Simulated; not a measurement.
# CuO4Ga2, PBE +U with spin-orbit coupling: a self-consistent calculation at fixed positions

Program: an electronic-structure code (development build), plane waves with its own PAW datasets. The cell is a known structure type with other elements put in, then strained and with its atoms displaced. It was generated, and needn't be a real material.

## Input

Lengths are in Å, energies in eV and positions fractional. Keys for the starting density, mixing and convergence are left out.

```yaml
crystal:
  lattice:
    - [0.037057, 3.708338, 0.004552]
    - [3.691738, 0.037057, 0.035795]
    - [1.80976, 1.865749, -5.719006]
  atoms:
    - { symbol: Cu, position: [0.042765, 0.013721, 0.975633], spin: 1, spin_axis: [-0.79356, -0.52394, -0.30944] }
    - { symbol: O, position: [0.543112, 0.020768, 0.019713] }
    - { symbol: O, position: [0.976633, 0.516661, 0.99775] }
    - { symbol: Ga, position: [0.321105, 0.339923, 0.277924] }
    - { symbol: Ga, position: [0.715603, 0.645681, 0.704859] }
    - { symbol: O, position: [0.747098, 0.235087, 0.511695] }
    - { symbol: O, position: [0.307686, 0.761422, 0.457558] }
kpoints:
  mp_grid: { grid: [5, 5, 3], shift: [0.5, 0.5, 0.5] }
magnetization:
  noncollinear: true
  spin_orbit: true
scf:
  occupations: { method: fermi_dirac }
hamiltonian:
  pseudopotentials: { kind: paw_fr }
  xc: pbe
  hubbard:
    projectors: all-electron-ortho-atomic
    sites: [{ species: Cu, l: d, u_eff: 5.5 }]
basis:
  ecutwfc: 420
```

## Result

- Free energy: -16455.6271 eV per cell, -2350.8039 eV per atom (its zero depends on the PAW datasets)
- Energy extrapolated to zero smearing: -16455.6054 eV per cell
- Valence electrons: 69
- k-points at the start of the run: 75
- Spin: spinor wavefunctions
- Total spin moment of the cell: about (-0.3, -0.2, -0.1) μB

Electrons near each atom are the smooth valence density's integral over a sphere (radii in Å: Cu 1.40, O 0.95, Ga 1.40). The spheres may overlap, only waves up to 11 Å⁻¹ are summed, and the values aren't ionic charges. The spin moments are the program's own, under a smooth weight round each atom that overlaps its neighbours', so an atom can show some of a neighbour's spin and they needn't add up to the total.

| Atom | Electrons | Spin moment (x, y, z), μB |
|---|---|---|
| Cu 1 | 19.71 | -0.20, -0.13, -0.08 |
| O 2 | 5.65 | -0.06, -0.04, -0.02 |
| O 3 | 5.65 | -0.06, -0.04, -0.02 |
| Ga 4 | 11.79 | 0.00, 0.00, 0.00 |
| Ga 5 | 11.68 | 0.00, 0.00, 0.00 |
| O 6 | 5.54 | 0.00, 0.00, 0.00 |
| O 7 | 5.54 | 0.00, 0.00, 0.00 |

Eigenvalues of the Hubbard occupation matrices (spin and orbital together):

- Cu 1 3d: 0.66 0.87 0.97 0.97 0.99 0.99 0.99 0.99 1.00 1.00

Long-wave Fourier components of the smooth valence density, as the integral over the cell of the density times exp(-iG·r), in electrons:

| h k l | d, Å | Re | Im |
|---|---|---|---|
| 0 0 1 | 5.738 | 12.1 | 0.69 |
| 0 1 0 | 3.533 | 5.13 | -1.95 |
| 1 0 0 | 3.530 | 6.92 | -1.06 |
| 1 0 1 | 3.526 | -0.52 | 1.89 |
| 0 1 1 | 3.494 | 3.31 | -0.96 |
| 0 0 2 | 2.869 | 14.5 | 3.22 |
| 0 1 -1 | 2.682 | 26.9 | -2.78 |
| 1 0 -1 | 2.665 | 31.7 | -8.08 |
| 1 0 2 | 2.660 | 27.3 | 3.18 |
| 1 1 1 | 2.642 | 13.1 | -0.64 |
| 0 1 2 | 2.631 | 25.4 | 3.61 |
| 1 -1 0 | 2.590 | 13.3 | -4.01 |
| 1 1 0 | 2.414 | 2.77 | -3.69 |
| 1 1 2 | 2.386 | 16.3 | 1.67 |

This state isn't known to be the ground state.
